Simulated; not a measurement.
# Se4Nb2Na2Cl, PBE: a self-consistent calculation at fixed positions

Program: an electronic-structure code (development build), plane waves with its own PAW datasets. The cell is a crystal's, with a point defect. It was generated, and needn't be a real material.

## Input

Lengths are in Å, energies in eV and positions fractional. Keys for the starting density, mixing and convergence are left out.

```yaml
crystal:
  lattice:
    - [1.770333, 3.074426, 0.078134]
    - [-1.736667, 3.054989, 0.03608]
    - [0.185903, 0.2915, 15.673769]
  atoms:
    - { symbol: Se, position: [0.317717, 0.292232, 0.141683] }
    - { symbol: Se, position: [0.719208, 0.614507, 0.633694] }
    - { symbol: Se, position: [0.338612, 0.313082, 0.356652] }
    - { symbol: Se, position: [0.712668, 0.593594, 0.851327] }
    - { symbol: Nb, position: [0.9672, 0.99057, 0.245244] }
    - { symbol: Nb, position: [0.976797, 0.048483, 0.744639] }
    - { symbol: Na, position: [0.92475, 0.057175, 0.003656] }
    - { symbol: Na, position: [0.973642, 0.095757, 0.487469] }
    - { symbol: Cl, position: [0.62429, 0.578443, 0.383264] }
kpoints:
  mp_grid: { grid: [6, 6, 2], shift: [0.0, 0.5, 0.5] }
magnetization:
  spin_polarized: false
scf:
  occupations: { method: fermi_dirac }
  lower_state_search: "off"
hamiltonian:
  pseudopotentials: { kind: paw }
  xc: pbe
basis:
  ecutwfc: 420
```

## Result

- Free energy: -35028.7714 eV per cell, -3892.0857 eV per atom (its zero depends on the PAW datasets)
- Energy extrapolated to zero smearing: -35028.7270 eV per cell
- Valence electrons: 115
- k-points at the start of the run: 36
- Spin: not polarised

Electrons near each atom are the smooth valence density's integral over a sphere (radii in Å: Se 1.40, Nb 1.40, Na 1.40, Cl 1.28). The spheres may overlap, only waves up to 11 Å⁻¹ are summed, and the values aren't ionic charges.

| Atom | Electrons |
|---|---|
| Se 1 | 15.24 |
| Se 2 | 15.19 |
| Se 3 | 16.67 |
| Se 4 | 15.26 |
| Nb 5 | 11.50 |
| Nb 6 | 11.38 |
| Na 7 | 8.28 |
| Na 8 | 8.65 |
| Cl 9 | 7.49 |

Long-wave Fourier components of the smooth valence density, as its integral over the cell times exp(-iG·r), in electrons:

| h k l | d, Å | Re | Im |
|---|---|---|---|
| 0 0 1 | 15.662 | -6.09 | -5.62 |
| 0 0 2 | 7.831 | -18.5 | 4.97 |
| 0 0 3 | 5.221 | 1.82 | -6.22 |
| 0 0 4 | 3.916 | -18.8 | -0.04 |
| 0 0 5 | 3.132 | 7.99 | -0.86 |
| 1 1 0 | 3.063 | 3.06 | -8.68 |
| 1 0 0 | 3.057 | 8.58 | 11.3 |
| 0 1 0 | 3.030 | -2.57 | -13.5 |
| 1 1 1 | 3.027 | 28.0 | 8.48 |
| 1 0 1 | 3.022 | -27.5 | 4.22 |
| 1 1 -1 | 2.985 | -28.1 | 2.08 |
| 1 0 -1 | 2.978 | 30.9 | -6.62 |
| 0 1 -1 | 2.975 | 26.8 | 5.51 |
| 0 1 1 | 2.973 | -19.0 | -8.08 |

This state isn't known to be the ground state.
